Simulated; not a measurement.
# Li2Tb2Se4, PBE: a self-consistent calculation at fixed positions

Program: an electronic-structure code (development build), plane waves with its own PAW datasets. The cell is a known structure type with other elements put in, at an estimated volume. It was generated, and needn't be a real material.

## Input

Lengths are in Å, energies in eV and positions fractional. Keys for the starting density, mixing and convergence are left out.

```yaml
crystal:
  lattice:
    - [1.98551084, 3.43900361, 0.0]
    - [-1.98551084, 3.43900361, 0.0]
    - [0.0, -4.58533148, 13.55519277]
  atoms:
    - { symbol: Li, position: [0.0, 0.0, 0.0] }
    - { symbol: Li, position: [0.0, 0.0, 0.5] }
    - { symbol: Tb, position: [0.5, 0.5, 0.25] }
    - { symbol: Tb, position: [0.5, 0.5, 0.75] }
    - { symbol: Se, position: [0.24238, 0.24238, 0.36357] }
    - { symbol: Se, position: [0.24238, 0.24238, 0.86357] }
    - { symbol: Se, position: [0.75762, 0.75762, 0.13643] }
    - { symbol: Se, position: [0.75762, 0.75762, 0.63643] }
kpoints:
  mp_grid: { grid: [5, 5, 2], shift: [0.5, 0.5, 0.5] }
magnetization:
  spin_polarized: true
scf:
  occupations: { method: fermi_dirac, width: 0.0244 }
hamiltonian:
  pseudopotentials: { kind: paw }
  xc: pbe
basis:
  ecutwfc: 420
```

## Result

- Free energy: -42186.0009 eV per cell, -5273.2501 eV per atom (its zero depends on the PAW datasets)
- Energy extrapolated to zero smearing: -42186.0008 eV per cell
- Valence electrons: 108
- k-points at the start of the run: 25 (the crystal's symmetry wasn't imposed)
- Spin: collinear
- Total spin moment of the cell: about 0.0 μB

Electrons near each atom are the smooth valence density's integral over a sphere (radii in Å: Li 1.40, Tb 1.40, Se 1.40). The spheres may overlap, only waves up to 11 Å⁻¹ are summed, and the values aren't ionic charges. The spin moments are the program's own, from other spheres that don't overlap.

| Atom | Electrons | Spin moment, μB |
|---|---|---|
| Li 1 | 2.35 | 0.00 |
| Li 2 | 2.35 | 0.00 |
| Tb 3 | 16.87 | -5.85 |
| Tb 4 | 16.87 | 5.85 |
| Se 5 | 15.18 | -0.02 |
| Se 6 | 15.18 | 0.02 |
| Se 7 | 15.18 | -0.02 |
| Se 8 | 15.18 | 0.02 |

Long-wave Fourier components of the smooth valence density, as its integral over the cell times exp(-iG·r), in electrons:

| h k l | d, Å | Re | Im |
|---|---|---|---|
| 0 0 2 | 6.778 | -36.9 | 0.00 |
| 0 1 0 | 3.391 | -19.0 | 0.00 |
| 1 0 0 | 3.391 | -19.0 | 0.00 |
| 1 1 -2 | 3.391 | -19.0 | 0.00 |
| 0 0 4 | 3.389 | -16.2 | 0.00 |
| 0 1 -2 | 3.258 | -17.7 | 0.00 |
| 1 0 -2 | 3.258 | -17.7 | 0.00 |
| 1 1 0 | 3.258 | -17.7 | 0.00 |
| 0 1 2 | 2.848 | 67.0 | 0.00 |
| 1 0 2 | 2.848 | 67.0 | 0.00 |
| 1 1 -4 | 2.848 | 67.0 | 0.00 |
| 1 1 2 | 2.626 | -7.75 | 0.00 |
| 0 1 -4 | 2.626 | -7.74 | 0.00 |
| 1 0 -4 | 2.626 | -7.74 | 0.00 |

This state isn't known to be the ground state. An open f shell has many self-consistent states, and a run often ends in a higher one.
